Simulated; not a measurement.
# O7Be4Te, PBE: a self-consistent calculation at fixed positions

Program: an electronic-structure code (development build), plane waves with its own PAW datasets. The cell is strained, with displaced atoms. It was generated, and needn't be a real material.

## Input

Lengths are in Å, energies in eV and positions fractional. Keys for the starting density, mixing and convergence are left out.

```yaml
crystal:
  lattice:
    - [0.131089, 3.747998, 3.901161]
    - [3.747045, 0.240026, 3.792224]
    - [3.851898, 3.743914, 0.135173]
  atoms:
    - { symbol: O, position: [0.757669, 0.722849, 0.75989] }
    - { symbol: O, position: [0.763592, 0.248271, 0.236922] }
    - { symbol: O, position: [0.718418, 0.271123, 0.754163] }
    - { symbol: O, position: [0.248813, 0.762505, 0.734955] }
    - { symbol: O, position: [0.260225, 0.752823, 0.247151] }
    - { symbol: O, position: [0.756855, 0.736, 0.251374] }
    - { symbol: O, position: [0.281639, 0.232912, 0.745816] }
    - { symbol: Be, position: [0.623712, 0.654095, 0.618519] }
    - { symbol: Be, position: [0.126819, 0.614626, 0.62479] }
    - { symbol: Be, position: [0.599888, 0.655049, 0.100609] }
    - { symbol: Be, position: [0.628026, 0.121928, 0.632901] }
    - { symbol: Te, position: [0.005506, 0.003134, 0.992214] }
kpoints:
  mp_grid: { grid: [4, 5, 4], shift: [0.5, 0.5, 0.5] }
magnetization:
  spin_polarized: false
scf:
  occupations: { method: gaussian, width: 0.0113 }
  lower_state_search: "off"
hamiltonian:
  pseudopotentials: { kind: paw }
  xc: pbe
basis:
  ecutwfc: 420
```

## Result

- Free energy: -11329.3819 eV per cell, -944.1152 eV per atom (its zero depends on the PAW datasets)
- Energy extrapolated to zero smearing: -11329.3819 eV per cell
- Valence electrons: 66
- k-points at the start of the run: 40
- Spin: not polarised

Electrons near each atom are the smooth valence density's integral over a sphere (radii in Å: O 0.95, Be 1.31, Te 1.40). The spheres may overlap, only waves up to 11 Å⁻¹ are summed, and the values aren't ionic charges.

| Atom | Electrons |
|---|---|
| O 1 | 6.06 |
| O 2 | 5.94 |
| O 3 | 5.92 |
| O 4 | 5.92 |
| O 5 | 6.02 |
| O 6 | 5.86 |
| O 7 | 5.99 |
| Be 8 | 5.25 |
| Be 9 | 4.78 |
| Be 10 | 5.45 |
| Be 11 | 4.98 |
| Te 12 | 15.74 |

Long-wave Fourier components of the smooth valence density, as the integral over the cell of the density times exp(-iG·r), in electrons:

| h k l | d, Å | Re | Im |
|---|---|---|---|
| 1 1 1 | 4.482 | 9.70 | -6.96 |
| 1 0 0 | 4.273 | 8.58 | 6.13 |
| 0 0 1 | 4.269 | 10.6 | 7.23 |
| 0 1 0 | 4.106 | 9.30 | 6.37 |
| 1 1 0 | 3.773 | 15.4 | -1.79 |
| 0 1 1 | 3.728 | 15.5 | -0.51 |
| 1 0 1 | 3.615 | 15.1 | -0.60 |
| 2 1 1 | 2.700 | 4.26 | 0.39 |
| 1 1 2 | 2.682 | 4.07 | -0.53 |
| 1 2 1 | 2.657 | 3.94 | -0.32 |
| 1 0 -1 | 2.647 | 4.05 | 2.11 |
| 0 1 -1 | 2.529 | 3.67 | -0.67 |
| 1 -1 0 | 2.516 | 3.74 | -3.57 |
| 2 2 1 | 2.324 | 6.80 | 2.93 |

This state isn't known to be the ground state.
